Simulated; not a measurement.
# S2Ag2Ru2, LDA: a self-consistent calculation at fixed positions

Program: an electronic-structure code (development build), plane waves with its own PAW datasets. The cell is a known structure type with other elements put in, at an estimated volume. It was generated, and needn't be a real material.

## Input

Lengths are in Å, energies in eV and positions fractional. Keys for the starting density, mixing and convergence are left out.

```yaml
crystal:
  lattice:
    - [2.06869745, 3.39347869, 0.0]
    - [2.06869745, -3.39347869, 0.0]
    - [0.0, 0.0, -8.14231218]
  atoms:
    - { symbol: S, position: [0.8, 0.2, 0.75] }
    - { symbol: S, position: [0.2, 0.8, 0.25] }
    - { symbol: Ag, position: [0.0, 0.0, 0.0] }
    - { symbol: Ag, position: [0.0, 0.0, 0.5] }
    - { symbol: Ru, position: [0.46, 0.54, 0.75], spin: 2, spin_axis: [-0.38493, -0.9091, -0.15929] }
    - { symbol: Ru, position: [0.54, 0.46, 0.25], spin: 2, spin_axis: [0.45086, 0.89205, 0.03114] }
kpoints:
  mp_grid: { grid: [5, 5, 3], shift: [0.0, 0.0, 0.5] }
magnetization:
  noncollinear: true
  spin_orbit: false
scf:
  occupations: { method: fermi_dirac, width: 0.018 }
hamiltonian:
  pseudopotentials: { kind: paw }
  xc: lda
basis:
  ecutwfc: 420
```

## Result

- Free energy: -28169.5415 eV per cell, -4694.9236 eV per atom (its zero depends on the PAW datasets)
- Energy extrapolated to zero smearing: -28169.5392 eV per cell
- Valence electrons: 82
- k-points at the start of the run: 18
- Spin: spinor wavefunctions, with every site's spin moment under 0.01 μB

Electrons near each atom are the smooth valence density's integral over a sphere (radii in Å: S 1.32, Ag 1.40, Ru 1.40). The spheres may overlap, only waves up to 11 Å⁻¹ are summed, and the values aren't ionic charges.

| Atom | Electrons |
|---|---|
| S 1 | 5.62 |
| S 2 | 5.62 |
| Ag 3 | 18.10 |
| Ag 4 | 18.10 |
| Ru 5 | 15.16 |
| Ru 6 | 15.16 |

Long-wave Fourier components of the smooth valence density, as its integral over the cell times exp(-iG·r), in electrons:

| h k l | d, Å | Re | Im |
|---|---|---|---|
| 0 0 2 | 4.071 | -1.28 | 0.00 |
| 0 1 0 | 3.533 | 8.55 | 0.00 |
| 1 0 0 | 3.533 | 8.55 | 0.00 |
| 1 -1 0 | 3.393 | 41.1 | 0.00 |
| 0 1 1 | 3.241 | 0.36 | 0.00 |
| 0 1 -1 | 3.241 | -0.36 | 0.00 |
| 1 0 1 | 3.241 | -0.36 | 0.00 |
| 1 0 -1 | 3.241 | 0.36 | 0.00 |
| 1 -1 1 | 3.132 | -12.8 | 0.00 |
| 1 -1 -1 | 3.132 | 12.8 | 0.00 |
| 0 1 2 | 2.668 | 38.2 | 0.00 |
| 0 1 -2 | 2.668 | 38.2 | 0.00 |
| 1 0 2 | 2.668 | 38.2 | 0.00 |
| 1 0 -2 | 2.668 | 38.2 | 0.00 |

This state isn't known to be the ground state.
